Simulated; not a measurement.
# Cs2Tm2Zn2Te6, a composed functional: a self-consistent calculation at fixed positions

Program: an electronic-structure code (development build), plane waves with its own PAW datasets. The cell is a slab in vacuum. It was generated, and needn't be a real material.

## Input

Lengths are in Å, energies in eV and positions fractional. Keys for the starting density, mixing and convergence are left out.

```yaml
crystal:
  lattice:
    - [8.734554, 0.0, 0.0]
    - [1.114556, -4.344432, 0.0]
    - [0.0, 0.0, 26.71019282]
  atoms:
    - { symbol: Cs, position: [0.521387, 0.747549, 0.46048674] }
    - { symbol: Cs, position: [0.49337, 0.254329, 0.67565859] }
    - { symbol: Tm, position: [0.01902, 0.025551, 0.56069446] }
    - { symbol: Tm, position: [0.049282, 0.941688, 0.34238226] }
    - { symbol: Zn, position: [0.092448, 0.490034, 0.46338346] }
    - { symbol: Zn, position: [0.970415, 0.560441, 0.68176943] }
    - { symbol: Te, position: [0.279149, 0.45034, 0.53516003] }
    - { symbol: Te, position: [0.732181, 0.649078, 0.31823058] }
    - { symbol: Te, position: [0.799775, 0.563139, 0.58621602] }
    - { symbol: Te, position: [0.257844, 0.30911, 0.37483127] }
    - { symbol: Te, position: [0.884504, 0.023412, 0.45718771] }
    - { symbol: Te, position: [0.138874, 0.97849, 0.66893788] }
kpoints:
  mp_grid: { grid: [2, 4, 1], shift: [0.5, 0.5, 0.0] }
magnetization:
  spin_polarized: false
scf:
  occupations: { method: fermi_dirac }
  lower_state_search: "off"
hamiltonian:
  pseudopotentials: { kind: paw }
  xc:
    exchange: { pbe: { weight: 1.0, kappa: 1.23, mu: 0.1358 } }
    correlation: { pbe: { weight: 1.0, beta: 0.0413 } }
efield:
  axis: 3
  dipole_correction: true
basis:
  ecutwfc: 420
```

## Result

- Free energy: -84945.6035 eV per cell, -7078.8003 eV per atom (its zero depends on the PAW datasets)
- Energy extrapolated to zero smearing: -84945.1099 eV per cell
- Valence electrons: 184
- k-points at the start of the run: 4
- Spin: not polarised

Electrons near each atom are the smooth valence density's integral over a sphere (radii in Å: Cs 1.40, Tm 1.40, Zn 1.40, Te 1.40). The spheres may overlap, only waves up to 11 Å⁻¹ are summed, and the values aren't ionic charges.

| Atom | Electrons |
|---|---|
| Cs 1 | 6.71 |
| Cs 2 | 6.68 |
| Tm 3 | 20.86 |
| Tm 4 | 20.74 |
| Zn 5 | 11.21 |
| Zn 6 | 10.99 |
| Te 7 | 14.21 |
| Te 8 | 13.94 |
| Te 9 | 14.16 |
| Te 10 | 14.18 |
| Te 11 | 14.16 |
| Te 12 | 14.18 |

Long-wave Fourier components of the smooth valence density, as the integral over the cell of the density times exp(-iG·r), in electrons:

| h k l | d, Å | Re | Im |
|---|---|---|---|
| 0 0 1 | 26.710 | -133 | -1.17 |
| 0 0 2 | 13.355 | 28.9 | 0.23 |
| 0 0 3 | 8.903 | 35.0 | 5.52 |
| 1 0 0 | 8.461 | 67.5 | -14.6 |
| 1 0 1 | 8.066 | -45.2 | 16.1 |
| 1 0 -1 | 8.066 | -53.6 | 9.43 |
| 1 0 2 | 7.147 | 14.5 | -11.8 |
| 1 0 -2 | 7.147 | 8.38 | -1.82 |
| 0 0 4 | 6.678 | -21.5 | -15.7 |
| 1 0 3 | 6.133 | 0.29 | 5.08 |
| 1 0 -3 | 6.133 | 28.3 | -8.31 |
| 0 0 5 | 5.342 | -23.5 | 23.0 |
| 1 0 4 | 5.242 | -1.60 | -5.17 |
| 1 0 -4 | 5.242 | -21.8 | 16.0 |

This state isn't known to be the ground state. Spin polarisation was switched off, and a magnetic state may lie much lower.
